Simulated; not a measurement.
# TiS2Li, HSE06: a self-consistent calculation at fixed positions

Program: an electronic-structure code (development build), plane waves with its own PAW datasets. The cell is strained, with displaced atoms. It was generated, and needn't be a real material.

## Input

Lengths are in Å, energies in eV and positions fractional. Keys for the starting density, mixing and convergence are left out.

```yaml
crystal:
  lattice:
    - [1.668289, 2.819145, -0.060086]
    - [-1.765782, 2.875432, -0.003081]
    - [-0.101979, -0.065241, 6.360195]
  atoms:
    - { symbol: Ti, position: [0.953328, 0.995175, 0.994063], spin: 1.0 }
    - { symbol: S, position: [0.359423, 0.354319, 0.236415] }
    - { symbol: S, position: [0.651324, 0.676372, 0.762852] }
    - { symbol: Li, position: [0.016772, 0.97874, 0.493323] }
kpoints:
  mp_grid: { grid: [6, 6, 3], shift: [0, 0, 0] }
magnetization:
  spin_polarized: true
scf:
  occupations: { method: gaussian, width: 0.0839 }
hamiltonian:
  pseudopotentials: { kind: paw }
  xc: hse06
basis:
  ecutwfc: 420
```

## Result

- Free energy: -4514.8188 eV per cell, -1128.7047 eV per atom (its zero depends on the PAW datasets)
- Energy extrapolated to zero smearing: -4514.8188 eV per cell
- Valence electrons: 27
- k-points at the start of the run: 56
- Spin: collinear
- Total spin moment of the cell: about 1.0 μB

Electrons near each atom are the smooth valence density's integral over a sphere (radii in Å: Ti 1.40, S 1.32, Li 1.40). The spheres may overlap, only waves up to 11 Å⁻¹ are summed, and the values aren't ionic charges. The spin moments are the program's own, from other spheres that don't overlap.

| Atom | Electrons | Spin moment, μB |
|---|---|---|
| Ti 1 | 11.09 | 0.70 |
| S 2 | 5.52 | -0.01 |
| S 3 | 5.56 | 0.00 |
| Li 4 | 2.84 | 0.01 |

Long-wave Fourier components of the smooth valence density, as its integral over the cell times exp(-iG·r), in electrons:

| h k l | d, Å | Re | Im |
|---|---|---|---|
| 0 0 1 | 6.356 | 8.73 | 0.27 |
| 0 0 2 | 3.178 | 3.59 | 0.71 |
| 0 1 0 | 2.984 | 6.26 | 0.76 |
| 1 0 0 | 2.895 | 5.48 | 1.97 |
| 1 1 0 | 2.846 | 6.65 | 2.49 |
| 0 1 1 | 2.719 | 1.01 | 0.53 |
| 0 1 -1 | 2.683 | 8.27 | -0.54 |
| 1 0 -1 | 2.675 | 7.78 | 1.83 |
| 1 1 -1 | 2.619 | 0.53 | 2.40 |
| 1 0 1 | 2.597 | 1.01 | 2.34 |
| 1 1 1 | 2.576 | 7.71 | 1.66 |
| 0 1 2 | 2.194 | 7.78 | 0.83 |
| 1 0 -2 | 2.183 | 8.47 | 0.75 |
| 0 1 -2 | 2.157 | 8.28 | -0.33 |

This state isn't known to be the ground state. A hybrid can settle in a wrong state on a partly filled d or f shell, so these values are doubtful.
